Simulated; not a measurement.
# Se8Sc4Fe2, a composed functional: a self-consistent calculation at fixed positions

Program: an electronic-structure code (development build), plane waves with its own PAW datasets. The cell is a known structure type with other elements put in, at an estimated volume. It was generated, and needn't be a real material.

## Input

Lengths are in Å, energies in eV and positions fractional. Keys for the starting density, mixing and convergence are left out.

```yaml
crystal:
  lattice:
    - [0.0, 5.469545, 5.469545]
    - [5.469545, 0.0, 5.469545]
    - [5.469545, 5.469545, 0.0]
  atoms:
    - { symbol: Se, position: [0.25737, 0.25737, 0.25737] }
    - { symbol: Se, position: [0.27211, 0.74263, 0.74263] }
    - { symbol: Se, position: [0.25737, 0.25737, 0.72789] }
    - { symbol: Se, position: [0.74263, 0.27211, 0.74263] }
    - { symbol: Se, position: [0.72789, 0.25737, 0.25737] }
    - { symbol: Se, position: [0.74263, 0.74263, 0.74263] }
    - { symbol: Se, position: [0.25737, 0.72789, 0.25737] }
    - { symbol: Se, position: [0.74263, 0.74263, 0.27211] }
    - { symbol: Sc, position: [0.5, 0.5, 0.5] }
    - { symbol: Sc, position: [0.0, 0.5, 0.5] }
    - { symbol: Sc, position: [0.5, 0.5, 0.0] }
    - { symbol: Sc, position: [0.5, 0.0, 0.5] }
    - { symbol: Fe, position: [0.125, 0.125, 0.125] }
    - { symbol: Fe, position: [0.875, 0.875, 0.875] }
kpoints:
  mp_grid: { grid: [3, 3, 3], shift: [0.0, 0.0, 0.0] }
magnetization:
  spin_polarized: false
scf:
  occupations: { method: fermi_dirac, width: 0.058 }
  lower_state_search: "off"
hamiltonian:
  pseudopotentials: { kind: paw }
  xc: { exchange: { slater: 0.56, rpbe: 0.44 }, correlation: pbe }
basis:
  ecutwfc: 420
```

## Result

- Free energy: -60492.9655 eV per cell, -4320.9261 eV per atom (its zero depends on the PAW datasets)
- Energy extrapolated to zero smearing: -60492.8266 eV per cell
- Valence electrons: 204
- k-points at the start of the run: 4
- Spin: not polarised

Electrons near each atom are the smooth valence density's integral over a sphere (radii in Å: Se 1.40, Sc 1.40, Fe 1.40). The spheres may overlap, only waves up to 11 Å⁻¹ are summed, and the values aren't ionic charges.

| Atom | Electrons |
|---|---|
| Se 1 | 15.11 |
| Se 2 | 15.11 |
| Se 3 | 15.11 |
| Se 4 | 15.11 |
| Se 5 | 15.11 |
| Se 6 | 15.11 |
| Se 7 | 15.11 |
| Se 8 | 15.11 |
| Sc 9 | 9.64 |
| Sc 10 | 9.64 |
| Sc 11 | 9.64 |
| Sc 12 | 9.64 |
| Fe 13 | 15.28 |
| Fe 14 | 15.28 |

Long-wave Fourier components of the smooth valence density, as its integral over the cell times exp(-iG·r), in electrons:

| h k l | d, Å | Re | Im |
|---|---|---|---|
| 0 0 1 | 6.316 | -6.10 | 0.00 |
| 0 1 0 | 6.316 | -6.10 | 0.00 |
| 1 0 0 | 6.316 | -6.10 | 0.00 |
| 1 1 1 | 6.316 | 6.10 | 0.00 |
| 0 1 -1 | 3.868 | 26.4 | 0.00 |
| 1 0 -1 | 3.868 | 26.4 | 0.00 |
| 1 1 2 | 3.868 | -26.4 | 0.00 |
| 1 2 1 | 3.868 | -26.4 | 0.00 |
| 1 -1 0 | 3.868 | 26.4 | 0.00 |
| 2 1 1 | 3.868 | -26.4 | 0.00 |
| 0 1 2 | 3.298 | -28.2 | 0.00 |
| 0 2 1 | 3.298 | -28.2 | 0.00 |
| 1 0 2 | 3.298 | -28.2 | 0.00 |
| 1 1 -1 | 3.298 | 28.2 | 0.00 |

This state isn't known to be the ground state.
